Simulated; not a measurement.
# In2Er2, a composed functional: a self-consistent calculation at fixed positions

Program: an electronic-structure code (development build), plane waves with its own PAW datasets. The cell is strained, with displaced atoms. It was generated, and needn't be a real material.

## Input

Lengths are in Å, energies in eV and positions fractional. Keys for the starting density, mixing and convergence are left out.

```yaml
crystal:
  lattice:
    - [3.837439, -0.016531, -3.845469]
    - [-0.012249, 3.864014, 0.004282]
    - [3.838698, -0.007967, 3.846728]
  atoms:
    - { symbol: In, position: [0.993965, 0.502542, 0.470842] }
    - { symbol: In, position: [0.520912, 0.506253, 0.039883] }
    - { symbol: Er, position: [0.020522, 0.993169, 0.004442] }
    - { symbol: Er, position: [0.495485, 0.998527, 0.513283] }
kpoints:
  mp_grid: { grid: [2, 3, 2], shift: [0, 0, 0] }
magnetization:
  spin_polarized: false
scf:
  occupations: { method: fermi_dirac }
hamiltonian:
  pseudopotentials: { kind: paw }
  xc:
    exchange: pbe
    correlation: pbe
    exx: { coeff: 0.254, omega: 0.132 }
basis:
  ecutwfc: 420
```

## Result

The hybrid ran on the mesh above. Its free energy and density were then corrected to a 4×5×4 mesh, by adding the change that a PBE run showed between the two meshes.

- Free energy: -35373.8061 eV per cell, -8843.4515 eV per atom (its zero depends on the PAW datasets)
- Valence electrons: 70
- k-points at the start of the run: 8
- Spin: not polarised

Electrons near each atom are the smooth valence density's integral over a sphere (radii in Å: In 1.40, Er 1.40). The spheres may overlap, only waves up to 11 Å⁻¹ are summed, and the values aren't ionic charges.

| Atom | Electrons |
|---|---|
| In 1 | 11.47 |
| In 2 | 11.47 |
| Er 3 | 20.03 |
| Er 4 | 20.03 |

Long-wave Fourier components of the smooth valence density, as its integral over the cell times exp(-iG·r), in electrons:

| h k l | d, Å | Re | Im |
|---|---|---|---|
| 0 0 1 | 5.434 | -0.10 | -3.64 |
| 1 0 0 | 5.433 | -0.07 | -1.12 |
| 0 1 0 | 3.864 | 15.2 | 1.39 |
| 1 0 -1 | 3.846 | 15.1 | 0.42 |
| 1 0 1 | 3.838 | 15.7 | -2.12 |
| 1 -1 0 | 3.158 | -0.24 | -4.01 |
| 0 1 -1 | 3.154 | 0.04 | -3.52 |
| 0 1 1 | 3.145 | 0.26 | 4.88 |
| 1 1 0 | 3.140 | -0.15 | -3.36 |
| 1 -1 1 | 2.732 | 40.4 | -4.30 |
| 1 -1 -1 | 2.729 | 40.9 | -0.36 |
| 1 1 -1 | 2.723 | 41.0 | 0.30 |
| 0 0 2 | 2.717 | 39.6 | -3.87 |
| 2 0 0 | 2.716 | 40.4 | -3.98 |

A later search on this cell and these settings reached a lower state, so the state above isn't the ground state.
